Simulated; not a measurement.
# NaFeO2, a composed functional: a self-consistent calculation at fixed positions

Program: an electronic-structure code (development build), plane waves with its own PAW datasets. The cell matches entry 1010644 of the Crystallography Open Database, at 0.993 times its volume per atom.

## Input

Lengths are in Å, energies in eV and positions fractional. Keys for the starting density, mixing and convergence are left out.

```yaml
crystal:
  lattice:
    - [5.57680629, 0.0, 0.0]
    - [4.76363012, 2.89974972, 0.0]
    - [4.76363012, 1.3358596, 2.57372105]
  atoms:
    - { symbol: Na, position: [0.0, 0.0, 0.0], spin: 0.0 }
    - { symbol: Fe, position: [0.5, 0.5, 0.5], spin: 4.0 }
    - { symbol: O, position: [0.222, 0.222, 0.222], spin: 0.0 }
    - { symbol: O, position: [0.778, 0.778, 0.778], spin: 0.0 }
kpoints:
  mp_grid: { grid: [7, 7, 7], shift: [0, 0, 0] }
magnetization:
  spin_polarized: true
scf:
  occupations: { method: fermi_dirac, width: 0.0603 }
hamiltonian:
  pseudopotentials: { kind: paw }
  xc:
    exchange: hjs_pbesol
    correlation: pbesol
    exx: { coeff: 0.334, omega: 0.207 }
basis:
  ecutwfc: 420
```

## Result

- Free energy: -7067.8324 eV per cell, -1766.9581 eV per atom (its zero depends on the PAW datasets)
- Energy extrapolated to zero smearing: -7067.8324 eV per cell
- Valence electrons: 37
- k-points at the start of the run: 44
- Spin: collinear
- Total spin moment of the cell: about 5.0 μB

Electrons near each atom are the smooth valence density's integral over a sphere (radii in Å: Na 1.40, Fe 1.40, O 0.95). The spheres may overlap, only waves up to 11 Å⁻¹ are summed, and the values aren't ionic charges. The spin moments are the program's own, from other spheres that don't overlap.

| Atom | Electrons | Spin moment, μB |
|---|---|---|
| Na 1 | 8.41 | 0.00 |
| Fe 2 | 16.38 | 4.04 |
| O 3 | 5.84 | 0.29 |
| O 4 | 5.84 | 0.29 |

Long-wave Fourier components of the smooth valence density, as its integral over the cell times exp(-iG·r), in electrons:

| h k l | d, Å | Re | Im |
|---|---|---|---|
| 1 1 1 | 5.299 | -11.6 | 0.00 |
| 2 2 2 | 2.649 | 12.5 | 0.00 |
| 0 1 0 | 2.574 | -2.47 | 0.00 |
| 0 0 1 | 2.574 | -2.47 | 0.00 |
| 1 0 0 | 2.574 | -2.47 | 0.00 |
| 1 0 1 | 2.478 | 8.60 | 0.00 |
| 1 1 0 | 2.478 | 8.60 | 0.00 |
| 0 1 1 | 2.478 | 8.60 | 0.00 |
| 1 2 1 | 2.180 | 19.9 | 0.00 |
| 1 1 2 | 2.180 | 19.9 | 0.00 |
| 2 1 1 | 2.180 | 19.9 | 0.00 |
| 1 2 2 | 2.016 | 1.70 | 0.00 |
| 2 2 1 | 2.016 | 1.70 | 0.00 |
| 2 1 2 | 2.016 | 1.70 | 0.00 |

This state isn't known to be the ground state.
